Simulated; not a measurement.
# Ho10Rh6, PBE: a self-consistent calculation at fixed positions

Program: an electronic-structure code (development build), plane waves with its own PAW datasets. The cell matches entry 1522407 of the Crystallography Open Database, at 1.047 times its volume per atom.

## Input

Lengths are in Å, energies in eV and positions fractional. Keys for the starting density, mixing and convergence are left out.

```yaml
crystal:
  lattice:
    - [8.225294, 0.0, 0.0]
    - [-4.112647, 7.123318, 0.0]
    - [0.0, 0.0, 6.435023]
  atoms:
    - { symbol: Ho, position: [0.3333, 0.6667, 0.0] }
    - { symbol: Ho, position: [0.6666, 0.3333, 0.5] }
    - { symbol: Ho, position: [0.6667, 0.3333, 0.0] }
    - { symbol: Ho, position: [0.3334, 0.6667, 0.5] }
    - { symbol: Rh, position: [0.599, 0.0, 0.25] }
    - { symbol: Rh, position: [0.599, 0.599, 0.75] }
    - { symbol: Rh, position: [0.0, 0.599, 0.25] }
    - { symbol: Rh, position: [0.401, 0.0, 0.75] }
    - { symbol: Rh, position: [0.401, 0.401, 0.25] }
    - { symbol: Rh, position: [0.0, 0.401, 0.75] }
    - { symbol: Ho, position: [0.2457, 0.0, 0.25] }
    - { symbol: Ho, position: [0.2457, 0.2457, 0.75] }
    - { symbol: Ho, position: [0.0, 0.2457, 0.25] }
    - { symbol: Ho, position: [0.7543, 0.0, 0.75] }
    - { symbol: Ho, position: [0.7543, 0.7543, 0.25] }
    - { symbol: Ho, position: [0.0, 0.7543, 0.75] }
kpoints:
  mp_grid: { grid: [3, 3, 3], shift: [0.0, 0.0, 0.5] }
magnetization:
  spin_polarized: false
scf:
  occupations: { method: fermi_dirac }
  lower_state_search: "off"
hamiltonian:
  pseudopotentials: { kind: paw }
  xc: pbe
basis:
  ecutwfc: 420
```

## Result

- Free energy: -151596.5422 eV per cell, -9474.7839 eV per atom (its zero depends on the PAW datasets)
- Energy extrapolated to zero smearing: -151593.1199 eV per cell
- Valence electrons: 312
- k-points at the start of the run: 10
- Spin: not polarised

Electrons near each atom are the smooth valence density's integral over a sphere (radii in Å: Ho 1.40, Rh 1.40). The spheres may overlap, only waves up to 11 Å⁻¹ are summed, and the values aren't ionic charges.

| Atom | Electrons |
|---|---|
| Ho 1 | 19.05 |
| Ho 2 | 19.05 |
| Ho 3 | 19.05 |
| Ho 4 | 19.05 |
| Rh 5 | 16.23 |
| Rh 6 | 16.23 |
| Rh 7 | 16.23 |
| Rh 8 | 16.23 |
| Rh 9 | 16.23 |
| Rh 10 | 16.23 |
| Ho 11 | 18.98 |
| Ho 12 | 18.98 |
| Ho 13 | 18.98 |
| Ho 14 | 18.98 |
| Ho 15 | 18.98 |
| Ho 16 | 18.98 |

Long-wave Fourier components of the smooth valence density, as its integral over the cell times exp(-iG·r), in electrons:

| h k l | d, Å | Re | Im |
|---|---|---|---|
| 0 1 0 | 7.123 | -17.5 | 0.00 |
| 1 0 0 | 7.123 | -17.6 | 0.00 |
| 1 -1 0 | 7.123 | -17.6 | 0.00 |
| 1 1 0 | 4.113 | -0.45 | 0.00 |
| 1 -2 0 | 4.113 | -0.45 | 0.00 |
| 2 -1 0 | 4.113 | -0.45 | 0.00 |
| 0 2 0 | 3.562 | -20.2 | 0.00 |
| 2 0 0 | 3.562 | -20.1 | 0.00 |
| 2 -2 0 | 3.562 | -20.1 | 0.00 |
| 1 1 1 | 3.465 | -7.03 | 0.00 |
| 1 1 -1 | 3.465 | 7.03 | 0.00 |
| 1 -2 1 | 3.465 | -7.03 | 0.00 |
| 1 -2 -1 | 3.465 | 7.03 | 0.00 |
| 2 -1 1 | 3.465 | 7.03 | 0.00 |

This state isn't known to be the ground state.
